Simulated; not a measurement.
# CH4, PBE: a self-consistent calculation at fixed positions

Program: an electronic-structure code (development build), plane waves with its own PAW datasets. The system is an isolated atom, molecule or cluster in a periodic box.

## Input

Lengths are in Å, energies in eV and positions fractional. Keys for the starting density, mixing and convergence are left out.

```yaml
crystal:
  lattice:
    - [12.269121, 0.0, 0.0]
    - [0.0, 12.547535, 0.0]
    - [0.0, 0.0, 12.526374]
  atoms:
    - { symbol: C, position: [0.495627215, 0.499848222, 0.516975761] }
    - { symbol: H, position: [0.439654714, 0.42989933, 0.527594354] }
    - { symbol: H, position: [0.531177762, 0.512750366, 0.430625549] }
    - { symbol: H, position: [0.560345286, 0.475840757, 0.569374451] }
    - { symbol: H, position: [0.457315716, 0.57010067, 0.548620225] }
kpoints:
  mp_grid: { grid: [1, 1, 1], shift: [0.0, 0.0, 0.0] }
magnetization:
  spin_polarized: false
scf:
  occupations: { method: fermi_dirac }
  lower_state_search: "off"
hamiltonian:
  pseudopotentials: { kind: paw }
  xc: pbe
basis:
  ecutwfc: 420
```

## Result

- Free energy: -315.4953 eV per cell, -63.0991 eV per atom (its zero depends on the PAW datasets)
- Energy extrapolated to zero smearing: -315.4953 eV per cell
- Valence electrons: 8
- k-points at the start of the run: 1
- Spin: not polarised

Electrons near each atom are the smooth valence density's integral over a sphere (radii in Å: C 1.06, H 0.66). The spheres may overlap, only waves up to 11 Å⁻¹ are summed, and the values aren't ionic charges.

| Atom | Electrons |
|---|---|
| C 1 | 4.51 |
| H 2 | 0.83 |
| H 3 | 0.77 |
| H 4 | 0.90 |
| H 5 | 0.89 |

Long-wave Fourier components of the smooth valence density, as its integral over the cell times exp(-iG·r), in electrons:

| h k l | d, Å | Re | Im |
|---|---|---|---|
| 0 1 0 | 12.547 | -7.58 | -0.07 |
| 0 0 1 | 12.526 | -7.52 | 0.86 |
| 1 0 0 | 12.269 | -7.58 | -0.18 |
| 0 1 1 | 8.865 | 7.17 | -0.72 |
| 0 1 -1 | 8.865 | 7.10 | 0.87 |
| 1 1 0 | 8.772 | 7.18 | 0.18 |
| 1 -1 0 | 8.772 | 7.19 | 0.08 |
| 1 0 1 | 8.765 | 7.19 | -0.60 |
| 1 0 -1 | 8.765 | 7.07 | 1.00 |
| 1 1 1 | 7.186 | -6.83 | 0.56 |
| 1 1 -1 | 7.186 | -6.67 | -0.97 |
| 1 -1 1 | 7.186 | -6.80 | 0.61 |
| 1 -1 -1 | 7.186 | -6.75 | -0.81 |
| 0 2 0 | 6.274 | 6.47 | 0.13 |

This state isn't known to be the ground state.
